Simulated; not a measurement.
# AgNb, r2SCAN: a self-consistent calculation at fixed positions

Program: an electronic-structure code (development build), plane waves with its own PAW datasets. The cell is a known structure type with other elements put in, at an estimated volume. It was generated, and needn't be a real material.

## Input

Lengths are in Å, energies in eV and positions fractional. Keys for the starting density, mixing and convergence are left out.

```yaml
crystal:
  lattice:
    - [0.0, 2.57357446, 2.57357446]
    - [2.57357446, 0.0, 2.57357446]
    - [2.57357446, 2.57357446, 0.0]
  atoms:
    - { symbol: Ag, position: [0.0, 0.0, 0.0] }
    - { symbol: Nb, position: [0.5, 0.5, 0.5] }
kpoints:
  mp_grid: { grid: [6, 6, 6], shift: [0.0, 0.0, 0.0] }
magnetization:
  spin_polarized: false
scf:
  occupations: { method: methfessel_paxton, width: 0.0858 }
  lower_state_search: "off"
hamiltonian:
  pseudopotentials: { kind: paw }
  xc: r2scan
basis:
  ecutwfc: 500
```

## Result

- Free energy: -12164.6663 eV per cell, -6082.3332 eV per atom (its zero depends on the PAW datasets)
- Energy extrapolated to zero smearing: -12164.6665 eV per cell
- Valence electrons: 32
- k-points at the start of the run: 16
- Spin: not polarised

Electrons near each atom are the smooth valence density's integral over a sphere (radii in Å: Ag 1.40, Nb 1.40). The spheres may overlap, only waves up to 11 Å⁻¹ are summed, and the values aren't ionic charges.

| Atom | Electrons |
|---|---|
| Ag 1 | 18.73 |
| Nb 2 | 11.42 |

Long-wave Fourier components of the smooth valence density, as its integral over the cell times exp(-iG·r), in electrons:

| h k l | d, Å | Re | Im |
|---|---|---|---|
| 0 0 1 | 2.972 | 5.84 | 0.00 |
| 0 1 0 | 2.972 | 5.84 | 0.00 |
| 1 0 0 | 2.972 | 5.84 | 0.00 |
| 1 1 1 | 2.972 | 5.84 | 0.00 |
| 0 1 1 | 2.574 | 16.6 | 0.00 |
| 1 0 1 | 2.574 | 16.6 | 0.00 |
| 1 1 0 | 2.574 | 16.6 | 0.00 |
| 0 1 -1 | 1.820 | 10.3 | 0.00 |
| 1 0 -1 | 1.820 | 10.3 | 0.00 |
| 1 1 2 | 1.820 | 10.3 | 0.00 |
| 1 2 1 | 1.820 | 10.3 | 0.00 |
| 1 -1 0 | 1.820 | 10.3 | 0.00 |
| 2 1 1 | 1.820 | 10.3 | 0.00 |
| 0 1 2 | 1.552 | 3.31 | 0.00 |

This state isn't known to be the ground state.
